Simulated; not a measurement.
# Mo4S8Os, r2SCAN +U: a self-consistent calculation at fixed positions

Program: an electronic-structure code (development build), plane waves with its own PAW datasets. The cell is a known structure type with other elements put in, then strained and with its atoms displaced. It was generated, and needn't be a real material.

## Input

Lengths are in Å, energies in eV and positions fractional. Keys for the starting density, mixing and convergence are left out.

```yaml
crystal:
  lattice:
    - [-0.010014, 6.714129, -0.050779]
    - [3.385388, -3.398181, 4.85258]
    - [3.401637, 3.388078, -4.871233]
  atoms:
    - { symbol: Mo, position: [0.709017, 0.905728, 0.113633] }
    - { symbol: Mo, position: [0.089115, 0.901875, 0.118049] }
    - { symbol: Mo, position: [0.102827, 0.901773, 0.685183] }
    - { symbol: Mo, position: [0.110571, 0.289571, 0.089678] }
    - { symbol: S, position: [0.403786, 0.132561, 0.860122] }
    - { symbol: S, position: [0.883164, 0.154997, 0.848518] }
    - { symbol: S, position: [0.882191, 0.160576, 0.408129] }
    - { symbol: S, position: [0.879796, 0.592729, 0.851721] }
    - { symbol: S, position: [0.925152, 0.632389, 0.360964] }
    - { symbol: S, position: [0.353626, 0.637899, 0.35254] }
    - { symbol: S, position: [0.367293, 0.642127, 0.906291] }
    - { symbol: S, position: [0.386306, 0.096744, 0.358711] }
    - { symbol: Os, position: [0.513251, 0.492466, 0.494555] }
kpoints:
  mp_grid: { grid: [4, 3, 3], shift: [0.5, 0.0, 0.0] }
magnetization:
  spin_polarized: false
scf:
  occupations: { method: fermi_dirac }
  lower_state_search: "off"
hamiltonian:
  pseudopotentials: { kind: paw }
  xc: r2scan
  hubbard:
    projectors: all-electron-ortho-atomic
    sites:
      - { species: Mo, l: d, u: 2.25, j: 0.48 }
      - { species: Os, l: d, u: 3.63, j: 0.55 }
basis:
  ecutwfc: 500
```

## Result

- Free energy: -38510.2152 eV per cell, -2962.3242 eV per atom (its zero depends on the PAW datasets)
- Energy extrapolated to zero smearing: -38510.1590 eV per cell
- Valence electrons: 120
- k-points at the start of the run: 18
- Spin: not polarised

Electrons near each atom are the smooth valence density's integral over a sphere (radii in Å: Mo 1.40, S 1.32, Os 1.40). The spheres may overlap, only waves up to 11 Å⁻¹ are summed, and the values aren't ionic charges.

| Atom | Electrons |
|---|---|
| Mo 1 | 13.04 |
| Mo 2 | 13.07 |
| Mo 3 | 13.10 |
| Mo 4 | 13.29 |
| S 5 | 5.71 |
| S 6 | 5.53 |
| S 7 | 5.78 |
| S 8 | 5.60 |
| S 9 | 5.65 |
| S 10 | 5.51 |
| S 11 | 5.51 |
| S 12 | 5.68 |
| Os 13 | 15.04 |

Eigenvalues of the Hubbard occupation matrices (for one spin):

- Mo 1 4d: 0.38 0.39 0.56 0.62 0.64
- Mo 2 4d: 0.38 0.40 0.56 0.62 0.64
- Mo 3 4d: 0.40 0.41 0.57 0.58 0.64
- Mo 4 4d: 0.40 0.41 0.58 0.59 0.62
- Os 13 5d: 0.47 0.51 0.56 0.95 0.95

Long-wave Fourier components of the smooth valence density, as its integral over the cell times exp(-iG·r), in electrons:

| h k l | d, Å | Re | Im |
|---|---|---|---|
| 0 0 1 | 5.570 | 8.89 | -11.0 |
| 1 -1 1 | 5.554 | 12.3 | 10.7 |
| 0 1 0 | 5.541 | 11.4 | 7.16 |
| 1 0 0 | 5.477 | 12.8 | -9.34 |
| 0 1 -1 | 4.836 | 19.0 | 0.75 |
| 1 -1 0 | 4.780 | 21.5 | -1.76 |
| 1 0 1 | 4.766 | 20.8 | -1.04 |
| 1 -1 2 | 3.419 | 12.7 | -4.18 |
| 1 -2 1 | 3.411 | 14.9 | -0.72 |
| 0 1 1 | 3.393 | 14.3 | -2.08 |
| 1 0 -1 | 3.388 | 12.8 | -1.10 |
| 1 1 0 | 3.370 | 14.0 | -0.13 |
| 2 -1 1 | 3.357 | 15.0 | -2.87 |
| 1 -2 2 | 2.924 | -16.1 | 10.4 |

This state isn't known to be the ground state.
